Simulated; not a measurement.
# Cu2F8Na4, PBE +U: a self-consistent calculation at fixed positions

Program: an electronic-structure code (development build), plane waves with its own PAW datasets. The cell is strained, with displaced atoms. It was generated, and needn't be a real material. It carries a charge of -1 e.

## Input

Lengths are in Å, energies in eV and positions fractional. Keys for the starting density, mixing and convergence are left out.

```yaml
crystal:
  lattice:
    - [3.134592, -0.039718, 0.015645]
    - [-0.113914, 9.839306, 0.072875]
    - [-0.20708, 0.04657, 5.393859]
  atoms:
    - { symbol: Cu, position: [0.017763, 0.014219, 0.990465] }
    - { symbol: Cu, position: [0.937089, 0.512952, 0.503557] }
    - { symbol: F, position: [0.593771, 0.463908, 0.271439] }
    - { symbol: F, position: [0.462037, 0.947853, 0.286134] }
    - { symbol: F, position: [0.394703, 0.534979, 0.738443] }
    - { symbol: F, position: [0.476534, 0.025661, 0.783718] }
    - { symbol: Na, position: [0.591221, 0.171287, 0.40774] }
    - { symbol: Na, position: [0.485974, 0.682114, 0.052387] }
    - { symbol: Na, position: [0.480576, 0.823508, 0.554957] }
    - { symbol: Na, position: [0.547466, 0.323951, 0.953768] }
    - { symbol: F, position: [0.00494, 0.159302, 0.185899] }
    - { symbol: F, position: [0.050527, 0.676052, 0.376726] }
    - { symbol: F, position: [0.998028, 0.821438, 0.881577] }
    - { symbol: F, position: [0.964837, 0.304219, 0.666605] }
kpoints:
  mp_grid: { grid: [6, 2, 4], shift: [0.5, 0.0, 0.0] }
magnetization:
  spin_polarized: false
scf:
  occupations: { method: fermi_dirac }
  lower_state_search: "off"
hamiltonian:
  pseudopotentials: { kind: paw }
  xc: pbe
  hubbard:
    projectors: all-electron-ortho-atomic
    sites: [{ species: Cu, l: d, u_eff: 2.76 }]
total_charge: -1
basis:
  ecutwfc: 420
```

## Result

- Free energy: -25661.5574 eV per cell, -1832.9684 eV per atom (its zero depends on the PAW datasets)
- Energy extrapolated to zero smearing: -25661.4415 eV per cell
- Valence electrons: 131
- k-points at the start of the run: 24
- Spin: not polarised

Electrons near each atom are the smooth valence density's integral over a sphere (radii in Å: Cu 1.40, F 0.96, Na 1.40). The spheres may overlap, only waves up to 11 Å⁻¹ are summed, and the values aren't ionic charges.

| Atom | Electrons |
|---|---|
| Cu 1 | 19.43 |
| Cu 2 | 20.01 |
| F 3 | 6.83 |
| F 4 | 6.75 |
| F 5 | 6.75 |
| F 6 | 6.78 |
| Na 7 | 9.02 |
| Na 8 | 8.46 |
| Na 9 | 8.79 |
| Na 10 | 8.49 |
| F 11 | 6.84 |
| F 12 | 6.81 |
| F 13 | 6.75 |
| F 14 | 6.73 |

Eigenvalues of the Hubbard occupation matrices (for one spin):

- Cu 1 3d: 0.84 0.97 0.99 1.00 1.00
- Cu 2 3d: 0.80 0.98 1.00 1.00 1.00

Long-wave Fourier components of the smooth valence density, as the integral over the cell of the density times exp(-iG·r), in electrons:

| h k l | d, Å | Re | Im |
|---|---|---|---|
| 0 1 0 | 9.836 | 1.78 | 1.28 |
| 0 0 1 | 5.394 | -1.13 | -0.96 |
| 0 2 0 | 4.918 | 22.0 | -5.52 |
| 0 1 1 | 4.761 | 27.6 | -4.28 |
| 0 1 -1 | 4.699 | 29.7 | -1.91 |
| 0 2 1 | 3.663 | -13.7 | 2.62 |
| 0 2 -1 | 3.606 | 11.5 | -0.17 |
| 0 3 0 | 3.279 | -1.83 | 0.15 |
| 1 0 0 | 3.132 | 4.63 | 5.16 |
| 1 -1 0 | 3.005 | -9.38 | -5.45 |
| 1 1 0 | 2.964 | 10.3 | -10.2 |
| 0 3 1 | 2.821 | 37.2 | -5.45 |
| 0 3 -1 | 2.783 | 42.5 | -15.3 |
| 1 0 -1 | 2.748 | -4.37 | -9.28 |

This state isn't known to be the ground state.
